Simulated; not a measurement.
# PdTe2, r2SCAN: a self-consistent calculation at fixed positions

Program: an electronic-structure code (development build), plane waves with its own PAW datasets. The cell is a known structure type with other elements put in, at an estimated volume. It was generated, and needn't be a real material.

## Input

Lengths are in Å, energies in eV and positions fractional. Keys for the starting density, mixing and convergence are left out.

```yaml
crystal:
  lattice:
    - [1.97396035, 3.41899856, 0.0]
    - [-1.97396035, 3.41899856, 0.0]
    - [0.0, 0.0, 5.12048392]
  atoms:
    - { symbol: Pd, position: [0.0, 0.0, 0.0] }
    - { symbol: Te, position: [0.33333, 0.33334, 0.25] }
    - { symbol: Te, position: [0.66667, 0.66666, 0.75] }
kpoints:
  mp_grid: { grid: [5, 5, 4], shift: [0.0, 0.0, 0.0] }
magnetization:
  spin_polarized: false
scf:
  occupations: { method: methfessel_paxton, width: 0.0326 }
  lower_state_search: "off"
hamiltonian:
  pseudopotentials: { kind: paw }
  xc: r2scan
basis:
  ecutwfc: 500
```

## Result

- Free energy: -20976.1366 eV per cell, -6992.0455 eV per atom (its zero depends on the PAW datasets)
- Energy extrapolated to zero smearing: -20976.1365 eV per cell
- Valence electrons: 50
- k-points at the start of the run: 17
- Spin: not polarised

Electrons near each atom are the smooth valence density's integral over a sphere (radii in Å: Pd 1.40, Te 1.40). The spheres may overlap, only waves up to 11 Å⁻¹ are summed, and the values aren't ionic charges.

| Atom | Electrons |
|---|---|
| Pd 1 | 17.66 |
| Te 2 | 14.17 |
| Te 3 | 14.17 |

Long-wave Fourier components of the smooth valence density, as its integral over the cell times exp(-iG·r), in electrons:

| h k l | d, Å | Re | Im |
|---|---|---|---|
| 0 0 1 | 5.120 | 15.3 | 0.00 |
| 0 1 0 | 3.419 | 2.41 | 0.00 |
| 1 0 0 | 3.419 | 2.41 | 0.00 |
| 1 1 0 | 3.419 | 2.41 | 0.00 |
| 0 1 1 | 2.843 | -4.33 | 0.00 |
| 0 1 -1 | 2.843 | 26.6 | 0.00 |
| 1 0 1 | 2.843 | -4.33 | 0.00 |
| 1 0 -1 | 2.843 | 26.6 | 0.00 |
| 1 1 1 | 2.843 | 26.6 | 0.00 |
| 1 1 -1 | 2.843 | -4.33 | 0.00 |
| 0 0 2 | 2.560 | -5.99 | 0.00 |
| 0 1 2 | 2.049 | 13.8 | 0.00 |
| 0 1 -2 | 2.049 | 13.8 | 0.00 |
| 1 0 2 | 2.049 | 13.8 | 0.00 |

This state isn't known to be the ground state.
